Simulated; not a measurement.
# N8C4Si2, a composed functional: a self-consistent calculation at fixed positions

Program: an electronic-structure code (development build), plane waves with its own PAW datasets. The cell is disordered. It was generated, and needn't be a real material.

## Input

Lengths are in Å, energies in eV and positions fractional. Keys for the starting density, mixing and convergence are left out.

```yaml
crystal:
  lattice:
    - [6.129591, -0.313586, 0.515458]
    - [0.401231, 6.351637, -0.273394]
    - [0.472508, 1.196772, 6.649136]
  atoms:
    - { symbol: "N", position: [0.073572, 0.390651, 0.970686] }
    - { symbol: "N", position: [0.723677, 0.571162, 0.099938] }
    - { symbol: "N", position: [0.400455, 0.300753, 0.159726] }
    - { symbol: "N", position: [0.278122, 0.394652, 0.617805] }
    - { symbol: "N", position: [0.014033, 0.147078, 0.512906] }
    - { symbol: "N", position: [0.600608, 0.944614, 0.146337] }
    - { symbol: "N", position: [0.363459, 0.671518, 0.972304] }
    - { symbol: "N", position: [0.099692, 0.958722, 0.207733] }
    - { symbol: C, position: [0.00114, 0.842373, 0.881849] }
    - { symbol: C, position: [0.763473, 0.206307, 0.837298] }
    - { symbol: C, position: [0.653201, 0.310533, 0.43018] }
    - { symbol: C, position: [0.35404, 0.078492, 0.877427] }
    - { symbol: Si, position: [0.853673, 0.68659, 0.536977] }
    - { symbol: Si, position: [0.353764, 0.841137, 0.5399] }
kpoints:
  mp_grid: { grid: [3, 3, 3], shift: [0.5, 0.0, 0.5] }
magnetization:
  spin_polarized: false
scf:
  occupations: { method: cold, width: 0.1991 }
  lower_state_search: "off"
hamiltonian:
  pseudopotentials: { kind: paw }
  xc: { exchange: r2scan, correlation: pbe }
total_charge: 2
basis:
  ecutwfc: 500
```

## Result

- Free energy: -5288.2279 eV per cell, -377.7306 eV per atom (its zero depends on the PAW datasets)
- Energy extrapolated to zero smearing: -5288.2318 eV per cell
- Valence electrons: 62
- k-points at the start of the run: 14
- Spin: not polarised

Electrons near each atom are the smooth valence density's integral over a sphere (radii in Å: N 1.02, C 1.06, Si 1.40). The spheres may overlap, only waves up to 11 Å⁻¹ are summed, and the values aren't ionic charges.

| Atom | Electrons |
|---|---|
| N 1 | 3.94 |
| N 2 | 3.96 |
| N 3 | 3.93 |
| N 4 | 4.01 |
| N 5 | 4.02 |
| N 6 | 3.98 |
| N 7 | 3.96 |
| N 8 | 3.99 |
| C 9 | 2.74 |
| C 10 | 2.69 |
| C 11 | 2.71 |
| C 12 | 2.71 |
| Si 13 | 2.20 |
| Si 14 | 2.24 |

Long-wave Fourier components of the smooth valence density, as its integral over the cell times exp(-iG·r), in electrons:

| h k l | d, Å | Re | Im |
|---|---|---|---|
| 0 0 1 | 6.638 | 9.35 | -2.01 |
| 0 1 0 | 6.308 | 1.54 | -5.30 |
| 1 0 0 | 6.096 | 0.13 | -5.04 |
| 0 1 1 | 4.927 | 0.18 | 2.60 |
| 1 0 1 | 4.848 | 0.29 | 3.37 |
| 1 -1 0 | 4.409 | 4.47 | -0.22 |
| 1 1 0 | 4.358 | 1.29 | -0.86 |
| 0 1 -1 | 4.286 | -2.70 | 7.54 |
| 1 0 -1 | 4.201 | -7.05 | -4.87 |
| 1 1 1 | 4.027 | -6.09 | 0.21 |
| 1 -1 1 | 3.684 | -8.35 | -3.97 |
| 1 -1 -1 | 3.662 | 1.93 | 3.31 |
| 1 1 -1 | 3.352 | -2.09 | -0.46 |
| 0 0 2 | 3.319 | 8.23 | -5.70 |

This state isn't known to be the ground state.
